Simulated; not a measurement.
# Ni2S2, a composed functional: a self-consistent calculation at fixed positions

Program: an electronic-structure code (development build), plane waves with its own PAW datasets. The cell is a known structure type with other elements put in, at an estimated volume. It was generated, and needn't be a real material.

## Input

Lengths are in Å, energies in eV and positions fractional. Keys for the starting density, mixing and convergence are left out.

```yaml
crystal:
  lattice:
    - [1.722298, 2.983105, 0.0]
    - [-1.722298, 2.983105, 0.0]
    - [0.0, 0.0, 5.016311]
  atoms:
    - { symbol: Ni, position: [0.0, 0.0, 0.0] }
    - { symbol: Ni, position: [0.0, 0.0, 0.5] }
    - { symbol: S, position: [0.3333, 0.3334, 0.25] }
    - { symbol: S, position: [0.6666, 0.6667, 0.75] }
kpoints:
  mp_grid: { grid: [6, 6, 4], shift: [0.0, 0.0, 0.5] }
magnetization:
  spin_polarized: false
scf:
  occupations: { method: fermi_dirac }
  lower_state_search: "off"
hamiltonian:
  pseudopotentials: { kind: paw }
  xc: { exchange: { pbe: 0.16, rpw86: 0.84 }, correlation: pbe }
basis:
  ecutwfc: 420
```

## Result

- Free energy: -13554.1202 eV per cell, -3388.5301 eV per atom (its zero depends on the PAW datasets)
- Energy extrapolated to zero smearing: -13554.0682 eV per cell
- Valence electrons: 48
- k-points at the start of the run: 26
- Spin: not polarised

Electrons near each atom are the smooth valence density's integral over a sphere (radii in Å: Ni 1.38, S 1.32). The spheres may overlap, only waves up to 11 Å⁻¹ are summed, and the values aren't ionic charges.

| Atom | Electrons |
|---|---|
| Ni 1 | 18.06 |
| Ni 2 | 18.06 |
| S 3 | 5.57 |
| S 4 | 5.57 |

Long-wave Fourier components of the smooth valence density, as its integral over the cell times exp(-iG·r), in electrons:

| h k l | d, Å | Re | Im |
|---|---|---|---|
| 0 1 0 | 2.983 | 24.6 | 0.00 |
| 1 0 0 | 2.983 | 24.6 | 0.00 |
| 1 1 0 | 2.983 | 24.6 | 0.00 |
| 0 1 1 | 2.564 | -3.30 | 0.00 |
| 0 1 -1 | 2.564 | 3.30 | 0.00 |
| 1 0 1 | 2.564 | -3.30 | 0.00 |
| 1 0 -1 | 2.564 | 3.30 | 0.00 |
| 1 1 1 | 2.564 | 3.30 | 0.00 |
| 1 1 -1 | 2.564 | -3.30 | 0.00 |
| 0 0 2 | 2.508 | 21.1 | 0.00 |
| 0 1 2 | 1.920 | 20.9 | 0.00 |
| 0 1 -2 | 1.920 | 20.9 | 0.00 |
| 1 0 2 | 1.920 | 20.9 | 0.00 |
| 1 0 -2 | 1.920 | 20.9 | 0.00 |

This state isn't known to be the ground state.
